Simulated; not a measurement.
# In2Sb4S7GaBr2, a composed functional: a self-consistent calculation at fixed positions

Program: an electronic-structure code (development build), plane waves with its own PAW datasets. The cell is a crystal's, with a point defect. It was generated, and needn't be a real material.

## Input

Lengths are in Å, energies in eV and positions fractional. Keys for the starting density, mixing and convergence are left out.

```yaml
crystal:
  lattice:
    - [0.013624, 3.742773, -0.033817]
    - [9.964694, -1.835844, 0.070925]
    - [-4.409052, 1.944911, -10.217806]
  atoms:
    - { symbol: In, position: [0.358469, 0.098761, 0.423489] }
    - { symbol: In, position: [0.666688, 0.89382, 0.56577] }
    - { symbol: Sb, position: [0.018154, 0.317141, 0.219159] }
    - { symbol: Sb, position: [0.941333, 0.696991, 0.779814] }
    - { symbol: Sb, position: [0.689359, 0.300051, 0.901139] }
    - { symbol: Sb, position: [0.291177, 0.695532, 0.097582] }
    - { symbol: S, position: [0.187049, 0.08045, 0.657855] }
    - { symbol: S, position: [0.779516, 0.924339, 0.34734] }
    - { symbol: S, position: [0.346968, 0.509811, 0.882747] }
    - { symbol: S, position: [0.704285, 0.482611, 0.128158] }
    - { symbol: S, position: [0.106103, 0.177892, 0.972247] }
    - { symbol: S, position: [0.842776, 0.825172, 0.032613] }
    - { symbol: S, position: [0.463809, 0.136682, 0.214254] }
    - { symbol: Ga, position: [0.522028, 0.872133, 0.798132] }
    - { symbol: Br, position: [0.902317, 0.330985, 0.537126] }
    - { symbol: Br, position: [0.100528, 0.665818, 0.465014] }
kpoints:
  mp_grid: { grid: [5, 2, 2], shift: [0.0, 0.5, 0.0] }
magnetization:
  spin_polarized: false
scf:
  occupations: { method: fermi_dirac }
  lower_state_search: "off"
hamiltonian:
  pseudopotentials: { kind: paw }
  xc: { exchange: { b88: 0.15, slater: 0.85 }, correlation: pbe }
basis:
  ecutwfc: 420
```

## Result

- Free energy: -51186.4281 eV per cell, -3199.1518 eV per atom (its zero depends on the PAW datasets)
- Energy extrapolated to zero smearing: -51186.3617 eV per cell
- Valence electrons: 155
- k-points at the start of the run: 10
- Spin: not polarised

Electrons near each atom are the smooth valence density's integral over a sphere (radii in Å: In 1.40, Sb 1.40, S 1.32, Ga 1.40, Br 1.40). The spheres may overlap, only waves up to 11 Å⁻¹ are summed, and the values aren't ionic charges.

| Atom | Electrons |
|---|---|
| In 1 | 11.54 |
| In 2 | 11.52 |
| Sb 3 | 12.96 |
| Sb 4 | 13.12 |
| Sb 5 | 13.05 |
| Sb 6 | 13.10 |
| S 7 | 5.23 |
| S 8 | 5.33 |
| S 9 | 5.26 |
| S 10 | 5.24 |
| S 11 | 5.30 |
| S 12 | 5.27 |
| S 13 | 5.27 |
| Ga 14 | 12.03 |
| Br 15 | 5.99 |
| Br 16 | 5.98 |

Long-wave Fourier components of the smooth valence density, as its integral over the cell times exp(-iG·r), in electrons:

| h k l | d, Å | Re | Im |
|---|---|---|---|
| 0 0 1 | 10.176 | 11.3 | 5.63 |
| 0 1 0 | 9.129 | 9.50 | 5.01 |
| 0 1 -1 | 8.772 | -4.60 | -4.47 |
| 0 1 1 | 5.743 | -42.3 | 6.19 |
| 0 1 -2 | 5.479 | -8.37 | -7.73 |
| 0 0 2 | 5.088 | -0.27 | 4.84 |
| 0 2 -1 | 4.979 | -11.4 | 4.50 |
| 0 2 0 | 4.564 | -27.1 | 8.16 |
| 0 2 -2 | 4.386 | 3.01 | -6.04 |
| 0 1 2 | 3.836 | 12.6 | 1.20 |
| 0 1 -3 | 3.703 | -26.5 | -0.70 |
| 1 -1 1 | 3.662 | 2.78 | 2.77 |
| 1 0 0 | 3.658 | 0.05 | 4.83 |
| 0 2 1 | 3.652 | -26.5 | -0.22 |

This state isn't known to be the ground state.
